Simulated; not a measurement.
# Hg3Tl, a composed functional: a self-consistent calculation at fixed positions

Program: an electronic-structure code (development build), plane waves with its own PAW datasets. The cell is strained, with displaced atoms. It was generated, and needn't be a real material.

## Input

Lengths are in Å, energies in eV and positions fractional. Keys for the starting density, mixing and convergence are left out.

```yaml
crystal:
  lattice:
    - [4.737241, -0.014751, -0.019902]
    - [-0.014751, 4.733565, 0.05418]
    - [-0.019902, 0.05418, 4.70945]
  atoms:
    - { symbol: Hg, position: [0.044358, 0.530587, 0.522101] }
    - { symbol: Hg, position: [0.516948, 0.004965, 0.511297] }
    - { symbol: Hg, position: [0.480058, 0.480087, 0.010393] }
    - { symbol: Tl, position: [0.027838, 0.969423, 0.999209] }
kpoints:
  mp_grid: { grid: [4, 4, 4], shift: [0.5, 0.5, 0.0] }
magnetization:
  spin_polarized: false
scf:
  occupations: { method: cold, width: 0.0106 }
  lower_state_search: "off"
hamiltonian:
  pseudopotentials: { kind: paw }
  xc: { exchange: rpw86, correlation: pbe }
basis:
  ecutwfc: 420
```

## Result

- Free energy: -53210.6654 eV per cell, -13302.6664 eV per atom (its zero depends on the PAW datasets)
- Energy extrapolated to zero smearing: -53210.6655 eV per cell
- Valence electrons: 73
- k-points at the start of the run: 32
- Spin: not polarised

Electrons near each atom are the smooth valence density's integral over a sphere (radii in Å: Hg 1.40, Tl 1.40). The spheres may overlap, only waves up to 11 Å⁻¹ are summed, and the values aren't ionic charges.

| Atom | Electrons |
|---|---|
| Hg 1 | 18.54 |
| Hg 2 | 18.52 |
| Hg 3 | 18.54 |
| Tl 4 | 11.23 |

Long-wave Fourier components of the smooth valence density, as its integral over the cell times exp(-iG·r), in electrons:

| h k l | d, Å | Re | Im |
|---|---|---|---|
| 1 0 0 | 4.737 | -7.11 | -6.46 |
| 0 1 0 | 4.733 | -6.30 | 2.43 |
| 0 0 1 | 4.708 | -6.37 | 2.39 |
| 0 1 1 | 3.377 | -6.74 | -2.36 |
| 1 -1 0 | 3.358 | -6.35 | -0.56 |
| 1 0 -1 | 3.353 | -5.67 | -2.53 |
| 1 1 0 | 3.338 | -4.73 | 11.5 |
| 1 0 1 | 3.326 | -5.04 | 0.99 |
| 0 1 -1 | 3.300 | -5.78 | -2.39 |
| 1 -1 -1 | 2.763 | 40.7 | -0.94 |
| 1 1 1 | 2.736 | 38.2 | -6.72 |
| 1 1 -1 | 2.710 | 39.1 | -0.86 |
| 1 -1 1 | 2.706 | 39.4 | -7.10 |
| 2 0 0 | 2.369 | 32.2 | -6.57 |

This state isn't known to be the ground state.
